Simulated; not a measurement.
# Fe2O5Sr3Be2, PBE +U: a self-consistent calculation at fixed positions

Program: an electronic-structure code (development build), plane waves with its own PAW datasets. The cell is a known structure type with other elements put in, then strained and with its atoms displaced. It was generated, and needn't be a real material.

## Input

Lengths are in Å, energies in eV and positions fractional. Keys for the starting density, mixing and convergence are left out.

```yaml
crystal:
  lattice:
    - [-6.9e-05, 3.397407, 0.021594]
    - [3.671885, -6.9e-05, 0.003736]
    - [1.823904, 1.629281, -11.425214]
  atoms:
    - { symbol: Fe, position: [0.430847, 0.429122, 0.146397], spin: 4.0 }
    - { symbol: Fe, position: [0.574452, 0.589764, 0.851768], spin: 4.0 }
    - { symbol: O, position: [0.11764, 0.589428, 0.838837] }
    - { symbol: O, position: [0.573856, 0.08507, 0.833763] }
    - { symbol: O, position: [0.91623, 0.442039, 0.162718] }
    - { symbol: O, position: [0.381916, 0.910836, 0.168592] }
    - { symbol: Sr, position: [0.171744, 0.160043, 0.705523] }
    - { symbol: Sr, position: [0.824951, 0.849579, 0.295424] }
    - { symbol: Be, position: [0.294476, 0.299477, 0.401229] }
    - { symbol: Be, position: [0.69398, 0.733751, 0.594554] }
    - { symbol: Sr, position: [0.007315, 0.993212, 0.003361] }
    - { symbol: O, position: [0.489628, 0.507504, 0.001666] }
kpoints:
  mp_grid: { grid: [5, 5, 2], shift: [0.0, 0.0, 0.0] }
magnetization:
  spin_polarized: true
scf:
  occupations: { method: cold, width: 0.1294 }
hamiltonian:
  pseudopotentials: { kind: paw }
  xc: pbe
  hubbard:
    projectors: all-electron-ortho-atomic
    sites: [{ species: Fe, l: d, u_eff: 3.0 }]
basis:
  ecutwfc: 420
```

## Result

- Free energy: -22606.6637 eV per cell, -1883.8886 eV per atom (its zero depends on the PAW datasets)
- Energy extrapolated to zero smearing: -22606.6645 eV per cell
- Valence electrons: 96
- k-points at the start of the run: 26
- Spin: collinear
- Total spin moment of the cell: about 4.6 μB

Electrons near each atom are the smooth valence density's integral over a sphere (radii in Å: Fe 1.40, O 0.95, Sr 1.40, Be 1.31). The spheres may overlap, only waves up to 11 Å⁻¹ are summed, and the values aren't ionic charges. The spin moments are the program's own, from other spheres that don't overlap.

| Atom | Electrons | Spin moment, μB |
|---|---|---|
| Fe 1 | 18.69 | 2.03 |
| Fe 2 | 18.73 | 1.55 |
| O 3 | 6.04 | 0.13 |
| O 4 | 5.89 | 0.01 |
| O 5 | 5.99 | 0.12 |
| O 6 | 5.89 | 0.03 |
| Sr 7 | 8.52 | -0.01 |
| Sr 8 | 8.53 | -0.01 |
| Be 9 | 1.46 | -0.06 |
| Be 10 | 1.44 | -0.05 |
| Sr 11 | 8.37 | 0.01 |
| O 12 | 6.01 | 0.14 |

Long-wave Fourier components of the smooth valence density, as its integral over the cell times exp(-iG·r), in electrons:

| h k l | d, Å | Re | Im |
|---|---|---|---|
| 0 0 1 | 11.437 | 37.7 | -0.25 |
| 0 0 2 | 5.719 | -17.5 | -0.30 |
| 0 0 3 | 3.812 | -23.4 | -0.66 |
| 0 1 0 | 3.627 | -15.2 | 2.60 |
| 0 1 1 | 3.624 | -14.9 | 2.36 |
| 1 0 0 | 3.366 | -16.8 | -2.04 |
| 1 0 1 | 3.354 | -13.3 | -2.50 |
| 0 1 -1 | 3.311 | -12.9 | 0.98 |
| 0 1 2 | 3.306 | -13.0 | 0.82 |
| 1 0 -1 | 3.118 | -12.8 | -0.23 |
| 1 0 2 | 3.089 | -10.3 | -0.94 |
| 0 1 -2 | 2.866 | 13.6 | -1.33 |
| 0 1 3 | 2.861 | 12.0 | -1.00 |
| 0 0 4 | 2.859 | -16.0 | -0.81 |

This state isn't known to be the ground state.
